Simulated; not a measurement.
# Ir4Lu4Ge4, r2SCAN +U: a self-consistent calculation at fixed positions

Program: an electronic-structure code (development build), plane waves with its own PAW datasets. The cell matches entry 1537052 of the Crystallography Open Database, at 0.972 times its volume per atom.

## Input

Lengths are in Å, energies in eV and positions fractional. Keys for the starting density, mixing and convergence are left out.

```yaml
crystal:
  lattice:
    - [6.618613, 0.0, 0.0]
    - [0.0, 4.162267, 0.0]
    - [0.0, 0.0, 7.473555]
  atoms:
    - { symbol: Ir, position: [0.338, 0.25, 0.43821] }
    - { symbol: Ir, position: [0.162, 0.75, 0.93821] }
    - { symbol: Ir, position: [0.838, 0.25, 0.06179] }
    - { symbol: Ir, position: [0.662, 0.75, 0.56179] }
    - { symbol: Lu, position: [0.9902, 0.25, 0.6899] }
    - { symbol: Lu, position: [0.5098, 0.75, 0.1899] }
    - { symbol: Lu, position: [0.4902, 0.25, 0.8101] }
    - { symbol: Lu, position: [0.0098, 0.75, 0.3101] }
    - { symbol: Ge, position: [0.2118, 0.25, 0.1152] }
    - { symbol: Ge, position: [0.2882, 0.75, 0.6152] }
    - { symbol: Ge, position: [0.7118, 0.25, 0.3848] }
    - { symbol: Ge, position: [0.7882, 0.75, 0.8848] }
kpoints:
  mp_grid: { grid: [3, 4, 3], shift: [0.5, 0.5, 0.5] }
magnetization:
  spin_polarized: false
scf:
  occupations: { method: fermi_dirac }
  lower_state_search: "off"
hamiltonian:
  pseudopotentials: { kind: paw }
  xc: r2scan
  hubbard:
    projectors: all-electron-ortho-atomic
    sites: [{ species: Lu, l: f, u_eff: 2.53 }]
basis:
  ecutwfc: 500
```

## Result

- Free energy: -123993.4452 eV per cell, -10332.7871 eV per atom (its zero depends on the PAW datasets)
- Energy extrapolated to zero smearing: -123993.3809 eV per cell
- Valence electrons: 224
- k-points at the start of the run: 8
- Spin: not polarised

Electrons near each atom are the smooth valence density's integral over a sphere (radii in Å: Ir 1.40, Lu 1.40, Ge 1.40). The spheres may overlap, only waves up to 11 Å⁻¹ are summed, and the values aren't ionic charges.

| Atom | Electrons |
|---|---|
| Ir 1 | 16.26 |
| Ir 2 | 16.26 |
| Ir 3 | 16.26 |
| Ir 4 | 16.26 |
| Lu 5 | 22.98 |
| Lu 6 | 22.98 |
| Lu 7 | 22.98 |
| Lu 8 | 22.98 |
| Ge 9 | 13.50 |
| Ge 10 | 13.50 |
| Ge 11 | 13.50 |
| Ge 12 | 13.50 |

Eigenvalues of the Hubbard occupation matrices (for one spin):

- Lu 5 4f: 1.00 1.00 1.00 1.00 1.00 1.00 1.00
- Lu 6 4f: 1.00 1.00 1.00 1.00 1.00 1.00 1.00
- Lu 7 4f: 1.00 1.00 1.00 1.00 1.00 1.00 1.00
- Lu 8 4f: 1.00 1.00 1.00 1.00 1.00 1.00 1.00

Long-wave Fourier components of the smooth valence density, as its integral over the cell times exp(-iG·r), in electrons:

| h k l | d, Å | Re | Im |
|---|---|---|---|
| 1 0 1 | 4.955 | 4.13 | 0.00 |
| 1 0 -1 | 4.955 | 4.13 | 0.00 |
| 0 0 2 | 3.737 | -16.6 | 0.00 |
| 0 1 1 | 3.636 | 24.5 | 0.00 |
| 0 1 -1 | 3.636 | -24.5 | 0.00 |
| 2 0 0 | 3.309 | 16.0 | 0.00 |
| 1 0 2 | 3.254 | -10.3 | 0.00 |
| 1 0 -2 | 3.254 | 10.3 | 0.00 |
| 1 1 1 | 3.187 | 2.69 | 0.00 |
| 1 1 -1 | 3.187 | 2.69 | 0.00 |
| 1 -1 1 | 3.187 | -2.69 | 0.00 |
| 1 -1 -1 | 3.187 | -2.69 | 0.00 |
| 2 0 1 | 3.026 | -6.19 | 0.00 |
| 2 0 -1 | 3.026 | 6.19 | 0.00 |

This state isn't known to be the ground state.
